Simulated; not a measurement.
# AuCrS2Ge, PBE with spin-orbit coupling: a self-consistent calculation at fixed positions

Program: an electronic-structure code (development build), plane waves with its own PAW datasets. The cell is a crystal's, with a point defect. It was generated, and needn't be a real material.

## Input

Lengths are in Å, energies in eV and positions fractional. Keys for the starting density, mixing and convergence are left out.

```yaml
crystal:
  lattice:
    - [1.832424, 3.181294, 0.004213]
    - [-1.824993, 3.177004, 0.001206]
    - [-1.821292, 1.063995, 7.523514]
  atoms:
    - { symbol: Au, position: [0.834645, 0.297533, 0.491874] }
    - { symbol: Cr, position: [0.325607, 0.374503, 0.009244], spin: 3, spin_axis: [-0.23309, 0.13617, 0.96287] }
    - { symbol: S, position: [0.921272, 0.130602, 0.814926] }
    - { symbol: S, position: [0.735476, 0.527256, 0.17817] }
    - { symbol: Ge, position: [0.168735, 0.911634, 0.295317] }
kpoints:
  mp_grid: { grid: [6, 6, 3], shift: [0.0, 0.5, 0.0] }
magnetization:
  noncollinear: true
  spin_orbit: true
scf:
  occupations: { method: fermi_dirac }
hamiltonian:
  pseudopotentials: { kind: paw_fr }
  xc: pbe
basis:
  ecutwfc: 420
```

## Result

- Free energy: -22660.4624 eV per cell, -4532.0925 eV per atom (its zero depends on the PAW datasets)
- Energy extrapolated to zero smearing: -22660.4232 eV per cell
- Valence electrons: 59
- k-points at the start of the run: 108
- Spin: spinor wavefunctions
- Total spin moment of the cell: about (1.3, -1.8, 1.9) μB

Electrons near each atom are the smooth valence density's integral over a sphere (radii in Å: Au 1.40, Cr 1.40, S 1.32, Ge 1.40). The spheres may overlap, only waves up to 11 Å⁻¹ are summed, and the values aren't ionic charges. The spin moments are the program's own, under a smooth weight round each atom that overlaps its neighbours', so an atom can show some of a neighbour's spin and they needn't add up to the total.

| Atom | Electrons | Spin moment (x, y, z), μB |
|---|---|---|
| Au 1 | 18.09 | -0.01, 0.01, -0.01 |
| Cr 2 | 13.30 | 1.21, -1.60, 1.72 |
| S 3 | 5.32 | -0.01, 0.01, -0.02 |
| S 4 | 6.11 | 0.02, -0.02, 0.02 |
| Ge 5 | 13.98 | -0.01, 0.01, -0.02 |

Long-wave Fourier components of the smooth valence density, as its integral over the cell times exp(-iG·r), in electrons:

| h k l | d, Å | Re | Im |
|---|---|---|---|
| 0 0 1 | 7.524 | -3.77 | -13.9 |
| 0 0 2 | 3.762 | 10.5 | 5.87 |
| 1 1 0 | 3.147 | 16.3 | -8.19 |
| 1 0 0 | 3.144 | 8.80 | -2.70 |
| 0 1 1 | 3.136 | 0.21 | -0.61 |
| 1 1 1 | 3.061 | -18.4 | 11.6 |
| 1 0 -1 | 3.053 | -3.93 | -12.2 |
| 0 1 0 | 3.050 | -2.68 | -14.4 |
| 1 0 1 | 2.769 | -16.7 | -15.9 |
| 1 1 -1 | 2.768 | -5.93 | 22.3 |
| 0 1 2 | 2.761 | -16.4 | -12.2 |
| 1 1 2 | 2.601 | -0.47 | 12.5 |
| 1 0 -2 | 2.594 | -6.60 | 1.13 |
| 0 1 -1 | 2.593 | -10.6 | 5.65 |

This state isn't known to be the ground state.
